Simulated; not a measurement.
# PdSb2I6, PBE: a self-consistent calculation at fixed positions

Program: an electronic-structure code (development build), plane waves with its own PAW datasets. The cell is a known structure type with other elements put in, then strained and with its atoms displaced. It was generated, and needn't be a real material.

## Input

Lengths are in Å, energies in eV and positions fractional. Keys for the starting density, mixing and convergence are left out.

```yaml
crystal:
  lattice:
    - [-0.05452, 5.644958, 5.50675]
    - [5.329843, 0.148804, 5.303426]
    - [5.428417, 5.540207, 0.05023]
  atoms:
    - { symbol: Pd, position: [0.003133, 0.983194, 0.007153] }
    - { symbol: Sb, position: [0.26931, 0.245865, 0.250727] }
    - { symbol: Sb, position: [0.75684, 0.749234, 0.739415] }
    - { symbol: I, position: [0.773453, 0.232794, 0.247212] }
    - { symbol: I, position: [0.228691, 0.757617, 0.24658] }
    - { symbol: I, position: [0.242688, 0.76393, 0.757388] }
    - { symbol: I, position: [0.758907, 0.235056, 0.774486] }
    - { symbol: I, position: [0.237104, 0.221918, 0.773619] }
    - { symbol: I, position: [0.747862, 0.76758, 0.248685] }
kpoints:
  mp_grid: { grid: [3, 3, 3], shift: [0.5, 0.0, 0.5] }
magnetization:
  spin_polarized: false
scf:
  occupations: { method: fermi_dirac }
  lower_state_search: "off"
hamiltonian:
  pseudopotentials: { kind: paw }
  xc: pbe
basis:
  ecutwfc: 420
```

## Result

- Free energy: -65016.5918 eV per cell, -7224.0658 eV per atom (its zero depends on the PAW datasets)
- Energy extrapolated to zero smearing: -65016.4693 eV per cell
- Valence electrons: 150
- k-points at the start of the run: 14
- Spin: not polarised

Electrons near each atom are the smooth valence density's integral over a sphere (radii in Å: Pd 1.40, Sb 1.40, I 1.40). The spheres may overlap, only waves up to 11 Å⁻¹ are summed, and the values aren't ionic charges.

| Atom | Electrons |
|---|---|
| Pd 1 | 17.63 |
| Sb 2 | 12.66 |
| Sb 3 | 12.66 |
| I 4 | 15.02 |
| I 5 | 15.05 |
| I 6 | 15.06 |
| I 7 | 15.03 |
| I 8 | 15.06 |
| I 9 | 15.06 |

Long-wave Fourier components of the smooth valence density, as its integral over the cell times exp(-iG·r), in electrons:

| h k l | d, Å | Re | Im |
|---|---|---|---|
| 1 0 0 | 6.414 | 21.8 | -0.21 |
| 1 1 1 | 6.325 | 25.0 | 0.56 |
| 0 0 1 | 6.252 | 21.0 | -1.10 |
| 0 1 0 | 6.100 | 25.3 | 1.89 |
| 1 0 1 | 5.513 | 19.7 | -1.49 |
| 0 1 1 | 5.405 | 19.3 | -2.34 |
| 1 1 0 | 5.374 | 19.6 | 1.34 |
| 2 1 1 | 3.941 | 10.5 | -6.97 |
| 1 1 2 | 3.877 | 10.6 | 1.76 |
| 1 0 -1 | 3.867 | 10.3 | -1.44 |
| 1 -1 0 | 3.842 | 10.5 | -2.32 |
| 0 1 -1 | 3.762 | 10.8 | -2.21 |
| 1 2 1 | 3.757 | 10.7 | 2.05 |
| 2 0 1 | 3.355 | 11.9 | -1.84 |

This state isn't known to be the ground state.
